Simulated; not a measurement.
# Rb2CrCl4, r2SCAN: a self-consistent calculation at fixed positions

Program: an electronic-structure code (development build), plane waves with its own PAW datasets. The cell is strained, with displaced atoms. It was generated, and needn't be a real material.

## Input

Lengths are in Å, energies in eV and positions fractional. Keys for the starting density, mixing and convergence are left out.

```yaml
crystal:
  lattice:
    - [-0.037835, 5.066867, 0.030866]
    - [5.112834, -0.037835, 0.000891]
    - [2.536132, 2.467188, -7.691374]
  atoms:
    - { symbol: Rb, position: [0.335515, 0.337085, 0.301322] }
    - { symbol: Rb, position: [0.637915, 0.616455, 0.714888] }
    - { symbol: Cr, position: [0.982217, 0.963435, 0.012665] }
    - { symbol: Cl, position: [0.640152, 0.120422, 0.713127] }
    - { symbol: Cl, position: [0.127927, 0.605073, 0.729999] }
    - { symbol: Cl, position: [0.339785, 0.834038, 0.318891] }
    - { symbol: Cl, position: [0.830449, 0.392105, 0.300481] }
kpoints:
  mp_grid: { grid: [4, 4, 3], shift: [0.0, 0.5, 0.0] }
magnetization:
  spin_polarized: false
scf:
  occupations: { method: fermi_dirac }
  lower_state_search: "off"
hamiltonian:
  pseudopotentials: { kind: paw }
  xc: r2scan
basis:
  ecutwfc: 500
```

## Result

- Free energy: -14271.2092 eV per cell, -2038.7442 eV per atom (its zero depends on the PAW datasets)
- Energy extrapolated to zero smearing: -14271.1318 eV per cell
- Valence electrons: 60
- k-points at the start of the run: 24
- Spin: not polarised

Electrons near each atom are the smooth valence density's integral over a sphere (radii in Å: Rb 1.40, Cr 1.40, Cl 1.28). The spheres may overlap, only waves up to 11 Å⁻¹ are summed, and the values aren't ionic charges.

| Atom | Electrons |
|---|---|
| Rb 1 | 7.79 |
| Rb 2 | 7.79 |
| Cr 3 | 12.31 |
| Cl 4 | 6.29 |
| Cl 5 | 6.27 |
| Cl 6 | 6.29 |
| Cl 7 | 6.28 |

Long-wave Fourier components of the smooth valence density, as its integral over the cell times exp(-iG·r), in electrons:

| h k l | d, Å | Re | Im |
|---|---|---|---|
| 0 0 1 | 7.707 | 1.51 | -0.11 |
| 0 1 0 | 4.853 | 1.15 | 2.34 |
| 0 1 1 | 4.852 | 5.19 | 1.71 |
| 1 0 0 | 4.830 | 3.92 | 1.10 |
| 1 0 1 | 4.795 | 4.22 | 0.60 |
| 0 0 2 | 3.853 | -14.9 | 2.45 |
| 1 0 -1 | 3.630 | 20.3 | 2.84 |
| 1 -1 0 | 3.626 | 3.02 | -2.20 |
| 0 1 -1 | 3.625 | 17.7 | 3.66 |
| 0 1 2 | 3.623 | 19.9 | 0.11 |
| 1 0 2 | 3.586 | 20.3 | -1.34 |
| 1 1 1 | 3.572 | 2.50 | 3.19 |
| 1 -1 -1 | 3.291 | 13.1 | 0.50 |
| 1 -1 1 | 3.270 | 9.43 | -2.12 |

This state isn't known to be the ground state.
